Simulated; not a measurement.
# W2F8Pd2, a composed functional: a self-consistent calculation at fixed positions

Program: an electronic-structure code (development build), plane waves with its own PAW datasets. The cell is a known structure type with other elements put in, at an estimated volume. It was generated, and needn't be a real material.

## Input

Lengths are in Å, energies in eV and positions fractional. Keys for the starting density, mixing and convergence are left out.

```yaml
crystal:
  lattice:
    - [0.0, 5.37517608, 0.0]
    - [5.37517608, 0.0, 0.0]
    - [2.68758804, 2.68758804, -5.92246716]
  atoms:
    - { symbol: W, position: [0.375, 0.125, 0.75] }
    - { symbol: W, position: [0.625, 0.875, 0.25] }
    - { symbol: F, position: [0.79, 0.61, 0.222] }
    - { symbol: F, position: [0.11, 0.988, 0.722] }
    - { symbol: F, position: [0.488, 0.168, 0.222] }
    - { symbol: F, position: [0.668, 0.29, 0.722] }
    - { symbol: F, position: [0.21, 0.39, 0.778] }
    - { symbol: F, position: [0.89, 0.012, 0.278] }
    - { symbol: F, position: [0.512, 0.832, 0.778] }
    - { symbol: F, position: [0.332, 0.71, 0.278] }
    - { symbol: Pd, position: [0.875, 0.625, 0.75] }
    - { symbol: Pd, position: [0.125, 0.375, 0.25] }
kpoints:
  mp_grid: { grid: [4, 4, 3], shift: [0.5, 0.5, 0.5] }
magnetization:
  spin_polarized: false
scf:
  occupations: { method: fermi_dirac, width: 0.0201 }
  lower_state_search: "off"
hamiltonian:
  pseudopotentials: { kind: paw }
  xc:
    exchange: { pbe: { weight: 1.0, kappa: 0.534, mu: 0.1988 } }
    correlation: { pbe: { weight: 1.0, beta: 0.0584 } }
basis:
  ecutwfc: 420
```

## Result

- Free energy: -41040.1756 eV per cell, -3420.0146 eV per atom (its zero depends on the PAW datasets)
- Energy extrapolated to zero smearing: -41040.1756 eV per cell
- Valence electrons: 120
- k-points at the start of the run: 24
- Spin: not polarised

Electrons near each atom are the smooth valence density's integral over a sphere (radii in Å: W 1.40, F 0.96, Pd 1.40). The spheres may overlap, only waves up to 11 Å⁻¹ are summed, and the values aren't ionic charges.

| Atom | Electrons |
|---|---|
| W 1 | 15.02 |
| W 2 | 15.02 |
| F 3 | 6.88 |
| F 4 | 6.88 |
| F 5 | 6.88 |
| F 6 | 6.88 |
| F 7 | 6.88 |
| F 8 | 6.88 |
| F 9 | 6.88 |
| F 10 | 6.88 |
| Pd 11 | 17.14 |
| Pd 12 | 17.14 |

Long-wave Fourier components of the smooth valence density, as its integral over the cell times exp(-iG·r), in electrons:

| h k l | d, Å | Re | Im |
|---|---|---|---|
| 0 1 0 | 4.895 | -0.60 | 0.00 |
| 0 1 1 | 4.895 | -0.60 | 0.00 |
| 1 0 0 | 4.895 | 0.60 | 0.00 |
| 1 0 1 | 4.895 | -0.60 | 0.00 |
| 1 1 0 | 3.199 | -35.4 | 0.00 |
| 1 1 2 | 3.199 | 35.4 | 0.00 |
| 1 -1 1 | 3.199 | 35.4 | 0.00 |
| 1 -1 -1 | 3.199 | -35.4 | 0.00 |
| 0 1 2 | 3.182 | -2.57 | 0.00 |
| 0 1 -1 | 3.182 | -2.57 | 0.00 |
| 1 0 2 | 3.182 | 2.57 | 0.00 |
| 1 0 -1 | 3.182 | -2.57 | 0.00 |
| 0 0 2 | 2.961 | -76.9 | 0.00 |
| 0 2 1 | 2.688 | 9.26 | 0.00 |

This state isn't known to be the ground state.
